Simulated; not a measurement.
# Si2Hf2Se2, r2SCAN0: a self-consistent calculation at fixed positions

Program: an electronic-structure code (development build), plane waves with its own PAW datasets. The cell is a known structure type with other elements put in, at an estimated volume. It was generated, and needn't be a real material.

## Input

Lengths are in Å, energies in eV and positions fractional. Keys for the starting density, mixing and convergence are left out.

```yaml
crystal:
  lattice:
    - [3.626485, 0.0, 0.0]
    - [0.0, 3.626485, 0.0]
    - [0.0, 0.0, 7.976259]
  atoms:
    - { symbol: Si, position: [0.0, 0.0, 0.0] }
    - { symbol: Si, position: [0.5, 0.5, 0.0] }
    - { symbol: Hf, position: [0.0, 0.5, 0.275] }
    - { symbol: Hf, position: [0.5, 0.0, 0.725] }
    - { symbol: Se, position: [0.0, 0.5, 0.617] }
    - { symbol: Se, position: [0.5, 0.0, 0.383] }
kpoints:
  mp_grid: { grid: [3, 3, 1], shift: [0, 0, 0] }
magnetization:
  spin_polarized: false
scf:
  occupations: { method: methfessel_paxton, width: 0.012 }
hamiltonian:
  pseudopotentials: { kind: paw }
  xc: r2scan0
basis:
  ecutwfc: 500
```

## Result

The hybrid ran on the mesh above. Its free energy and density were then corrected to a 5×5×3 mesh, by adding the change that an r2SCAN run showed between the two meshes.

- Free energy: -43696.4528 eV per cell, -7282.7421 eV per atom (its zero depends on the PAW datasets)
- Valence electrons: 92
- k-points at the start of the run: 3
- Spin: not polarised

Electrons near each atom are the smooth valence density's integral over a sphere (radii in Å: Si 1.40, Hf 1.40, Se 1.40). The spheres may overlap, only waves up to 11 Å⁻¹ are summed, and the values aren't ionic charges.

| Atom | Electrons |
|---|---|
| Si 1 | 3.50 |
| Si 2 | 3.50 |
| Hf 3 | 24.01 |
| Hf 4 | 24.01 |
| Se 5 | 15.43 |
| Se 6 | 15.43 |

Long-wave Fourier components of the smooth valence density, as its integral over the cell times exp(-iG·r), in electrons:

| h k l | d, Å | Re | Im |
|---|---|---|---|
| 0 0 1 | 7.976 | -23.1 | 0.00 |
| 0 0 2 | 3.988 | -32.0 | 0.00 |
| 0 1 1 | 3.301 | 0.00 | 20.9 |
| 0 1 -1 | 3.301 | 0.00 | -20.9 |
| 1 0 1 | 3.301 | 0.00 | -20.9 |
| 1 0 -1 | 3.301 | 0.00 | 20.9 |
| 0 1 2 | 2.683 | 0.00 | 10.3 |
| 0 1 -2 | 2.683 | 0.00 | -10.3 |
| 1 0 2 | 2.683 | 0.00 | -10.3 |
| 1 0 -2 | 2.683 | 0.00 | 10.3 |
| 0 0 3 | 2.659 | 27.4 | 0.00 |
| 1 1 0 | 2.564 | -49.3 | 0.00 |
| 1 -1 0 | 2.564 | -49.3 | 0.00 |
| 1 1 1 | 2.441 | 19.5 | 0.00 |

This state isn't known to be the ground state.
